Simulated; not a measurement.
# Y2Pd4Sn2, r2SCAN with spin-orbit coupling: a self-consistent calculation at fixed positions

Program: an electronic-structure code (development build), plane waves with its own PAW datasets. The cell is strained, with displaced atoms. It was generated, and needn't be a real material.

## Input

Lengths are in Å, energies in eV and positions fractional. Keys for the starting density, mixing and convergence are left out.

```yaml
crystal:
  lattice:
    - [-3.422847, -0.004149, 3.33658]
    - [3.343956, -0.017102, 3.257688]
    - [-0.012952, 6.418844, -0.021251]
  atoms:
    - { symbol: "Y", position: [0.993682, 0.995067, 0.514125] }
    - { symbol: "Y", position: [0.486738, 0.504477, 0.99832] }
    - { symbol: Pd, position: [0.000882, 0.498046, 0.24491] }
    - { symbol: Pd, position: [0.519042, 0.989845, 0.748929] }
    - { symbol: Pd, position: [0.012808, 0.493117, 0.740876] }
    - { symbol: Pd, position: [0.497156, 0.014201, 0.250908] }
    - { symbol: Sn, position: [0.017983, 0.995015, 0.004959] }
    - { symbol: Sn, position: [0.496946, 0.507072, 0.490201] }
kpoints:
  mp_grid: { grid: [4, 4, 3], shift: [0.5, 0.5, 0.5] }
magnetization:
  noncollinear: true
  spin_orbit: true
scf:
  occupations: { method: fermi_dirac, width: 0.0174 }
hamiltonian:
  pseudopotentials: { kind: paw_fr }
  xc: r2scan
basis:
  ecutwfc: 500
```

## Result

- Free energy: -47687.5494 eV per cell, -5960.9437 eV per atom (its zero depends on the PAW datasets)
- Energy extrapolated to zero smearing: -47687.5494 eV per cell
- Valence electrons: 122
- k-points at the start of the run: 24
- Spin: spinor wavefunctions, with every site's spin moment under 0.01 μB

Electrons near each atom are the smooth valence density's integral over a sphere (radii in Å: Y 1.40, Pd 1.40, Sn 1.40). The spheres may overlap, only waves up to 11 Å⁻¹ are summed, and the values aren't ionic charges.

| Atom | Electrons |
|---|---|
| Y 1 | 9.07 |
| Y 2 | 9.05 |
| Pd 3 | 17.47 |
| Pd 4 | 17.48 |
| Pd 5 | 17.48 |
| Pd 6 | 17.47 |
| Sn 7 | 12.42 |
| Sn 8 | 12.42 |

Long-wave Fourier components of the smooth valence density, as the integral over the cell of the density times exp(-iG·r), in electrons:

| h k l | d, Å | Re | Im |
|---|---|---|---|
| 0 0 1 | 6.419 | -0.56 | -0.25 |
| 1 0 0 | 4.778 | 0.02 | -1.57 |
| 0 1 0 | 4.667 | -0.07 | 0.08 |
| 1 0 -1 | 3.837 | 6.90 | -2.57 |
| 1 0 1 | 3.829 | 5.05 | -0.83 |
| 0 1 -1 | 3.788 | 8.00 | -0.99 |
| 0 1 1 | 3.761 | 4.69 | 0.76 |
| 1 -1 0 | 3.383 | -20.8 | 2.79 |
| 1 1 0 | 3.296 | -20.9 | 1.78 |
| 0 0 2 | 3.209 | -20.8 | -2.60 |
| 1 -1 1 | 2.998 | -4.31 | -1.23 |
| 1 -1 -1 | 2.988 | 5.02 | -1.23 |
| 1 1 -1 | 2.940 | 0.84 | -0.34 |
| 1 1 1 | 2.925 | 0.05 | -0.78 |

This state isn't known to be the ground state.
